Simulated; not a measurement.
# Ba2S6Ti2, a composed functional: a self-consistent calculation at fixed positions

Program: an electronic-structure code (development build), plane waves with its own PAW datasets. The cell is a slab in vacuum. It was generated, and needn't be a real material.

## Input

Lengths are in Å, energies in eV and positions fractional. Keys for the starting density, mixing and convergence are left out.

```yaml
crystal:
  lattice:
    - [6.936859, 0.0, 0.0]
    - [3.340948, 6.282243, 0.0]
    - [0.0, 0.0, 21.21377239]
  atoms:
    - { symbol: Ba, position: [0.334711, 0.330703, 0.4013093] }
    - { symbol: Ba, position: [0.673667, 0.659064, 0.53316045] }
    - { symbol: S, position: [0.330523, 0.832346, 0.40356702] }
    - { symbol: S, position: [0.172784, 0.15474, 0.53472978] }
    - { symbol: S, position: [0.826934, 0.328246, 0.40121984] }
    - { symbol: S, position: [0.670447, 0.143366, 0.53162945] }
    - { symbol: S, position: [0.83926, 0.827321, 0.4006831] }
    - { symbol: S, position: [0.169407, 0.646652, 0.53144713] }
    - { symbol: Ti, position: [0.007485, 0.985627, 0.46763189] }
    - { symbol: Ti, position: [0.002042, 0.98956, 0.5993169] }
kpoints:
  mp_grid: { grid: [3, 3, 1], shift: [0.0, 0.0, 0.0] }
magnetization:
  spin_polarized: false
scf:
  occupations: { method: fermi_dirac }
  lower_state_search: "off"
hamiltonian:
  pseudopotentials: { kind: paw }
  xc:
    exchange: { pbe: { weight: 1.0, kappa: 0.806, mu: 0.232 } }
    correlation: pbe
efield:
  axis: 3
  dipole_correction: true
basis:
  ecutwfc: 420
```

## Result

- Free energy: -22367.1971 eV per cell, -2236.7197 eV per atom (its zero depends on the PAW datasets)
- Energy extrapolated to zero smearing: -22367.0610 eV per cell
- Valence electrons: 80
- k-points at the start of the run: 5
- Spin: not polarised

Electrons near each atom are the smooth valence density's integral over a sphere (radii in Å: Ba 1.40, S 1.32, Ti 1.40). The spheres may overlap, only waves up to 11 Å⁻¹ are summed, and the values aren't ionic charges.

| Atom | Electrons |
|---|---|
| Ba 1 | 7.26 |
| Ba 2 | 7.28 |
| S 3 | 5.16 |
| S 4 | 5.27 |
| S 5 | 5.12 |
| S 6 | 5.26 |
| S 7 | 5.13 |
| S 8 | 5.23 |
| Ti 9 | 10.98 |
| Ti 10 | 10.69 |

Long-wave Fourier components of the smooth valence density, as its integral over the cell times exp(-iG·r), in electrons:

| h k l | d, Å | Re | Im |
|---|---|---|---|
| 0 0 1 | 21.214 | -70.5 | -5.90 |
| 0 0 2 | 10.607 | 46.5 | 7.99 |
| 0 0 3 | 7.071 | -18.5 | -4.95 |
| 0 1 0 | 6.282 | 18.6 | 1.74 |
| 1 0 0 | 6.125 | 18.6 | -0.43 |
| 0 1 1 | 6.024 | -18.0 | 2.35 |
| 0 1 -1 | 6.024 | -15.0 | -6.12 |
| 1 1 0 | 6.020 | 17.9 | 1.51 |
| 1 0 1 | 5.884 | -17.6 | 4.33 |
| 1 0 -1 | 5.884 | -15.3 | -3.94 |
| 1 1 1 | 5.792 | -14.6 | 2.59 |
| 1 1 -1 | 5.792 | -17.0 | -4.76 |
| 0 1 2 | 5.405 | 13.5 | -3.76 |
| 0 1 -2 | 5.405 | 8.82 | 8.17 |

This state isn't known to be the ground state.
